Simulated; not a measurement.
# Co2Sb2S2, PBE: a self-consistent calculation at fixed positions

Program: an electronic-structure code (development build), plane waves with its own PAW datasets. The cell is strained, with displaced atoms. It was generated, and needn't be a real material.

## Input

Lengths are in Å, energies in eV and positions fractional. Keys for the starting density, mixing and convergence are left out.

```yaml
crystal:
  lattice:
    - [4.981082, 0.073275, 0.127488]
    - [0.087997, 5.8676, 0.077371]
    - [0.094393, 0.047702, 3.608887]
  atoms:
    - { symbol: Co, position: [0.300985, 0.993013, 0.974982] }
    - { symbol: Co, position: [0.690857, 0.516559, 0.469735] }
    - { symbol: Sb, position: [0.013306, 0.358128, 0.013251] }
    - { symbol: Sb, position: [0.948953, 0.864467, 0.493536] }
    - { symbol: S, position: [0.457268, 0.625125, 0.021468] }
    - { symbol: S, position: [0.53375, 0.144328, 0.459403] }
kpoints:
  mp_grid: { grid: [4, 3, 5], shift: [0.5, 0.5, 0.5] }
magnetization:
  spin_polarized: false
scf:
  occupations: { method: fermi_dirac }
  lower_state_search: "off"
hamiltonian:
  pseudopotentials: { kind: paw }
  xc: pbe
basis:
  ecutwfc: 420
```

## Result

- Free energy: -25026.9376 eV per cell, -4171.1563 eV per atom (its zero depends on the PAW datasets)
- Energy extrapolated to zero smearing: -25026.8893 eV per cell
- Valence electrons: 76
- k-points at the start of the run: 30
- Spin: not polarised

Electrons near each atom are the smooth valence density's integral over a sphere (radii in Å: Co 1.39, Sb 1.40, S 1.32). The spheres may overlap, only waves up to 11 Å⁻¹ are summed, and the values aren't ionic charges.

| Atom | Electrons |
|---|---|
| Co 1 | 16.94 |
| Co 2 | 17.25 |
| Sb 3 | 13.13 |
| Sb 4 | 13.15 |
| S 5 | 5.50 |
| S 6 | 5.39 |

Long-wave Fourier components of the smooth valence density, as its integral over the cell times exp(-iG·r), in electrons:

| h k l | d, Å | Re | Im |
|---|---|---|---|
| 0 1 0 | 5.864 | 0.02 | 1.61 |
| 1 0 0 | 4.974 | 4.49 | 2.26 |
| 1 1 0 | 3.848 | -1.78 | -23.6 |
| 1 -1 0 | 3.741 | 3.60 | -21.3 |
| 0 0 1 | 3.604 | 0.12 | -3.02 |
| 0 1 1 | 3.106 | 9.61 | -6.14 |
| 0 1 -1 | 3.037 | 10.4 | -15.0 |
| 1 0 1 | 2.992 | 5.17 | -28.0 |
| 0 2 0 | 2.932 | 21.1 | 10.7 |
| 1 0 -1 | 2.850 | -3.20 | -27.4 |
| 1 1 1 | 2.708 | -12.5 | -16.9 |
| 1 -1 1 | 2.625 | -18.0 | 11.5 |
| 1 -1 -1 | 2.567 | -17.8 | 13.7 |
| 1 1 -1 | 2.560 | -11.6 | -14.4 |

This state isn't known to be the ground state.
